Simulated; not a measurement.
# Yb8Sb6, r2SCAN: a self-consistent calculation at fixed positions

Program: an electronic-structure code (development build), plane waves with its own PAW datasets. The cell is disordered. It was generated, and needn't be a real material.

## Input

Lengths are in Å, energies in eV and positions fractional. Keys for the starting density, mixing and convergence are left out.

```yaml
crystal:
  lattice:
    - [8.203521, 0.973907, -0.057343]
    - [-0.52836, 6.401418, -0.690256]
    - [0.740124, 0.425604, 6.705414]
  atoms:
    - { symbol: Yb, position: [0.023838, 0.770644, 0.12611] }
    - { symbol: Yb, position: [0.244489, 0.962731, 0.769879] }
    - { symbol: Yb, position: [0.371248, 0.628811, 0.395919] }
    - { symbol: Yb, position: [0.288524, 0.100712, 0.317304] }
    - { symbol: Yb, position: [0.470509, 0.343568, 0.734908] }
    - { symbol: Yb, position: [0.754654, 0.540309, 0.40338] }
    - { symbol: Yb, position: [0.932465, 0.127715, 0.549387] }
    - { symbol: Yb, position: [0.803715, 0.4972, 0.866431] }
    - { symbol: Sb, position: [0.481261, 0.787075, 0.010647] }
    - { symbol: Sb, position: [0.70685, 0.965402, 0.280935] }
    - { symbol: Sb, position: [0.955167, 0.220097, 0.127869] }
    - { symbol: Sb, position: [0.032536, 0.689513, 0.584178] }
    - { symbol: Sb, position: [0.572397, 0.296324, 0.138895] }
    - { symbol: Sb, position: [0.648189, 0.895326, 0.679323] }
kpoints:
  mp_grid: { grid: [3, 3, 3], shift: [0.0, 0.5, 0.0] }
magnetization:
  spin_polarized: false
scf:
  occupations: { method: fermi_dirac }
  lower_state_search: standard
hamiltonian:
  pseudopotentials: { kind: paw }
  xc: r2scan
basis:
  ecutwfc: 500
```

## Result

- Free energy: -149443.3510 eV per cell, -10674.5251 eV per atom (its zero depends on the PAW datasets)
- Energy extrapolated to zero smearing: -149443.0795 eV per cell
- Valence electrons: 282
- k-points at the start of the run: 14
- Spin: not polarised

Electrons near each atom are the smooth valence density's integral over a sphere (radii in Å: Yb 1.40, Sb 1.40). The spheres may overlap, only waves up to 11 Å⁻¹ are summed, and the values aren't ionic charges.

| Atom | Electrons |
|---|---|
| Yb 1 | 22.18 |
| Yb 2 | 22.22 |
| Yb 3 | 22.22 |
| Yb 4 | 22.17 |
| Yb 5 | 22.12 |
| Yb 6 | 22.34 |
| Yb 7 | 22.27 |
| Yb 8 | 22.27 |
| Sb 9 | 13.38 |
| Sb 10 | 13.46 |
| Sb 11 | 13.37 |
| Sb 12 | 13.41 |
| Sb 13 | 13.47 |
| Sb 14 | 13.38 |

Long-wave Fourier components of the smooth valence density, as its integral over the cell times exp(-iG·r), in electrons:

| h k l | d, Å | Re | Im |
|---|---|---|---|
| 1 0 0 | 8.204 | -2.66 | 14.8 |
| 0 0 1 | 6.708 | -23.3 | -9.77 |
| 0 1 0 | 6.445 | 6.78 | 11.2 |
| 1 0 1 | 5.502 | -2.16 | -3.23 |
| 1 1 0 | 5.176 | 23.8 | -29.3 |
| 1 -1 0 | 4.967 | 6.56 | -47.9 |
| 1 0 -1 | 4.931 | -1.60 | 10.5 |
| 0 1 -1 | 4.786 | -7.31 | 5.60 |
| 0 1 1 | 4.521 | 4.50 | -1.77 |
| 1 -1 1 | 4.223 | -1.64 | -26.0 |
| 1 1 1 | 4.148 | -0.19 | -1.90 |
| 2 0 0 | 4.102 | 2.13 | 34.5 |
| 1 1 -1 | 4.050 | -15.2 | -1.24 |
| 1 -1 -1 | 3.795 | -34.6 | -21.6 |

This state isn't known to be the ground state.
